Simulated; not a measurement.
# Sr4Be2Mg6, r2SCAN: a self-consistent calculation at fixed positions

Program: an electronic-structure code (development build), plane waves with its own PAW datasets. The cell is a known structure type with other elements put in, at an estimated volume. It was generated, and needn't be a real material.

## Input

Lengths are in Å, energies in eV and positions fractional. Keys for the starting density, mixing and convergence are left out.

```yaml
crystal:
  lattice:
    - [6.018063, 0.0, 0.0]
    - [2.703766, 5.652315, 0.0]
    - [2.622772, 1.053253, 6.412869]
  atoms:
    - { symbol: Sr, position: [0.34312, 0.05436, 0.80488] }
    - { symbol: Sr, position: [0.65688, 0.94564, 0.19512] }
    - { symbol: Sr, position: [0.08398, 0.68416, 0.67076] }
    - { symbol: Sr, position: [0.91602, 0.31584, 0.32924] }
    - { symbol: Be, position: [0.35986, 0.55818, 0.18368] }
    - { symbol: Be, position: [0.64014, 0.44182, 0.81632] }
    - { symbol: Mg, position: [0.129, 0.8568, 0.2391] }
    - { symbol: Mg, position: [0.871, 0.1432, 0.7609] }
    - { symbol: Mg, position: [0.309, 0.4133, 0.9924] }
    - { symbol: Mg, position: [0.691, 0.5867, 0.0076] }
    - { symbol: Mg, position: [0.3997, 0.3369, 0.4122] }
    - { symbol: Mg, position: [0.6003, 0.6631, 0.5878] }
kpoints:
  mp_grid: { grid: [4, 3, 3], shift: [0.5, 0.5, 0.0] }
magnetization:
  spin_polarized: false
scf:
  occupations: { method: fermi_dirac }
  lower_state_search: "off"
hamiltonian:
  pseudopotentials: { kind: paw }
  xc: r2scan
basis:
  ecutwfc: 500
```

## Result

- Free energy: -25943.3532 eV per cell, -2161.9461 eV per atom (its zero depends on the PAW datasets)
- Energy extrapolated to zero smearing: -25943.2401 eV per cell
- Valence electrons: 104
- k-points at the start of the run: 18
- Spin: not polarised

Electrons near each atom are the smooth valence density's integral over a sphere (radii in Å: Sr 1.40, Be 1.31, Mg 1.40). The spheres may overlap, only waves up to 11 Å⁻¹ are summed, and the values aren't ionic charges.

| Atom | Electrons |
|---|---|
| Sr 1 | 8.33 |
| Sr 2 | 8.33 |
| Sr 3 | 8.35 |
| Sr 4 | 8.35 |
| Be 5 | 2.82 |
| Be 6 | 2.82 |
| Mg 7 | 9.44 |
| Mg 8 | 9.44 |
| Mg 9 | 9.61 |
| Mg 10 | 9.61 |
| Mg 11 | 9.49 |
| Mg 12 | 9.49 |

Long-wave Fourier components of the smooth valence density, as its integral over the cell times exp(-iG·r), in electrons:

| h k l | d, Å | Re | Im |
|---|---|---|---|
| 0 0 1 | 6.413 | 2.99 | 0.00 |
| 0 1 0 | 5.578 | -7.84 | 0.00 |
| 1 0 0 | 5.203 | -5.58 | 0.00 |
| 1 1 1 | 4.863 | 2.35 | 0.00 |
| 1 0 1 | 4.760 | -4.38 | 0.00 |
| 1 1 0 | 4.759 | 5.25 | 0.00 |
| 0 1 1 | 4.593 | -0.16 | 0.00 |
| 0 1 -1 | 3.907 | -1.13 | 0.00 |
| 1 0 -1 | 3.572 | 1.64 | 0.00 |
| 1 1 2 | 3.351 | -14.4 | 0.00 |
| 1 -1 0 | 3.261 | 13.0 | 0.00 |
| 1 1 -1 | 3.250 | -9.20 | 0.00 |
| 0 0 2 | 3.206 | -7.32 | 0.00 |
| 1 0 2 | 3.163 | -12.4 | 0.00 |

This state isn't known to be the ground state.
